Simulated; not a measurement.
# K4P4Rb2In2, r2SCAN: a self-consistent calculation at fixed positions

Program: an electronic-structure code (development build), plane waves with its own PAW datasets. The cell is a known structure type with other elements put in, then strained and with its atoms displaced. It was generated, and needn't be a real material.

## Input

Lengths are in Å, energies in eV and positions fractional. Keys for the starting density, mixing and convergence are left out.

```yaml
crystal:
  lattice:
    - [-0.0996, 0.025356, 6.842236]
    - [6.827535, 0.016597, -0.099924]
    - [3.482159, 7.632204, -3.442584]
  atoms:
    - { symbol: K, position: [0.832905, 0.431932, 0.624126] }
    - { symbol: K, position: [0.196486, 0.622383, 0.349647] }
    - { symbol: K, position: [0.70564, 0.08234, 0.372607] }
    - { symbol: K, position: [0.264988, 0.95574, 0.660948] }
    - { symbol: P, position: [0.626964, 0.585739, 0.249124] }
    - { symbol: P, position: [0.413605, 0.418992, 0.750265] }
    - { symbol: P, position: [0.912582, 0.845382, 0.81801] }
    - { symbol: P, position: [0.048676, 0.144913, 0.181123] }
    - { symbol: Rb, position: [0.254165, 0.026218, 0.024155] }
    - { symbol: Rb, position: [0.72145, 0.003475, 0.967307] }
    - { symbol: In, position: [0.7496, 0.479435, 0.023611] }
    - { symbol: In, position: [0.249065, 0.466947, 0.042101] }
kpoints:
  mp_grid: { grid: [3, 3, 3], shift: [0.5, 0.5, 0.0] }
magnetization:
  spin_polarized: false
scf:
  occupations: { method: fermi_dirac }
  lower_state_search: "off"
hamiltonian:
  pseudopotentials: { kind: paw }
  xc: r2scan
basis:
  ecutwfc: 500
```

## Result

- Free energy: -26987.8654 eV per cell, -2248.9888 eV per atom (its zero depends on the PAW datasets)
- Energy extrapolated to zero smearing: -26987.8567 eV per cell
- Valence electrons: 100
- k-points at the start of the run: 14
- Spin: not polarised

Electrons near each atom are the smooth valence density's integral over a sphere (radii in Å: K 1.40, P 1.39, Rb 1.40, In 1.40). The spheres may overlap, only waves up to 11 Å⁻¹ are summed, and the values aren't ionic charges.

| Atom | Electrons |
|---|---|
| K 1 | 7.86 |
| K 2 | 7.85 |
| K 3 | 7.85 |
| K 4 | 7.83 |
| P 5 | 4.33 |
| P 6 | 4.26 |
| P 7 | 4.35 |
| P 8 | 4.50 |
| Rb 9 | 7.64 |
| Rb 10 | 7.67 |
| In 11 | 11.36 |
| In 12 | 11.32 |

Long-wave Fourier components of the smooth valence density, as its integral over the cell times exp(-iG·r), in electrons:

| h k l | d, Å | Re | Im |
|---|---|---|---|
| 0 0 1 | 7.636 | 21.9 | -4.04 |
| 1 0 0 | 6.260 | 3.03 | 0.81 |
| 0 1 1 | 6.243 | -6.59 | 1.37 |
| 1 0 -1 | 6.225 | -0.02 | -1.26 |
| 0 1 0 | 6.220 | -8.50 | -4.30 |
| 1 -1 -1 | 4.904 | 0.04 | -1.30 |
| 1 1 0 | 4.762 | 6.13 | -0.90 |
| 1 -1 0 | 4.130 | -5.69 | -2.73 |
| 1 -1 -2 | 4.123 | 9.06 | 4.45 |
| 1 0 1 | 4.099 | -1.25 | -0.62 |
| 0 1 2 | 4.091 | -11.7 | 3.26 |
| 0 1 -1 | 4.071 | -4.84 | -8.21 |
| 1 0 -2 | 4.069 | 8.11 | 6.95 |
| 1 1 1 | 4.057 | 1.56 | -2.50 |

This state isn't known to be the ground state.
